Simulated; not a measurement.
# Nb6Pt2, r2SCAN: a self-consistent calculation at fixed positions

Program: an electronic-structure code (development build), plane waves with its own PAW datasets. The cell matches entry 1538194 of the Crystallography Open Database, at 1.022 times its volume per atom.

## Input

Lengths are in Å, energies in eV and positions fractional. Keys for the starting density, mixing and convergence are left out.

```yaml
crystal:
  lattice:
    - [5.147999, 0.0, 0.0]
    - [0.0, 5.147999, 0.0]
    - [0.0, 0.0, 5.147999]
  atoms:
    - { symbol: Nb, position: [0.25, 0.0, 0.5] }
    - { symbol: Nb, position: [0.5, 0.75, 0.0] }
    - { symbol: Nb, position: [0.75, 0.0, 0.5] }
    - { symbol: Nb, position: [0.5, 0.25, 0.0] }
    - { symbol: Nb, position: [0.0, 0.5, 0.75] }
    - { symbol: Nb, position: [0.0, 0.5, 0.25] }
    - { symbol: Pt, position: [0.0, 0.0, 0.0] }
    - { symbol: Pt, position: [0.5, 0.5, 0.5] }
kpoints:
  mp_grid: { grid: [4, 4, 4], shift: [0.0, 0.0, 0.0] }
magnetization:
  spin_polarized: false
scf:
  occupations: { method: methfessel_paxton, width: 0.018 }
  lower_state_search: "off"
hamiltonian:
  pseudopotentials: { kind: paw }
  xc: r2scan
basis:
  ecutwfc: 500
```

## Result

- Free energy: -52459.0513 eV per cell, -6557.3814 eV per atom (its zero depends on the PAW datasets)
- Energy extrapolated to zero smearing: -52459.0509 eV per cell
- Valence electrons: 114
- k-points at the start of the run: 10
- Spin: not polarised

Electrons near each atom are the smooth valence density's integral over a sphere (radii in Å: Nb 1.40, Pt 1.40). The spheres may overlap, only waves up to 11 Å⁻¹ are summed, and the values aren't ionic charges.

| Atom | Electrons |
|---|---|
| Nb 1 | 11.49 |
| Nb 2 | 11.49 |
| Nb 3 | 11.49 |
| Nb 4 | 11.49 |
| Nb 5 | 11.49 |
| Nb 6 | 11.49 |
| Pt 7 | 17.22 |
| Pt 8 | 17.22 |

Long-wave Fourier components of the smooth valence density, as its integral over the cell times exp(-iG·r), in electrons:

| h k l | d, Å | Re | Im |
|---|---|---|---|
| 0 1 1 | 3.640 | 8.91 | 0.00 |
| 0 1 -1 | 3.640 | 8.91 | 0.00 |
| 1 0 1 | 3.640 | 8.91 | 0.00 |
| 1 0 -1 | 3.640 | 8.91 | 0.00 |
| 1 1 0 | 3.640 | 8.91 | 0.00 |
| 1 -1 0 | 3.640 | 8.91 | 0.00 |
| 0 0 2 | 2.574 | 29.8 | 0.00 |
| 0 2 0 | 2.574 | 29.8 | 0.00 |
| 2 0 0 | 2.574 | 29.8 | 0.00 |
| 0 1 2 | 2.302 | 18.8 | 0.00 |
| 0 1 -2 | 2.302 | 18.8 | 0.00 |
| 0 2 1 | 2.302 | -18.8 | 0.00 |
| 0 2 -1 | 2.302 | -18.8 | 0.00 |
| 1 0 2 | 2.302 | -18.8 | 0.00 |

This state isn't known to be the ground state.
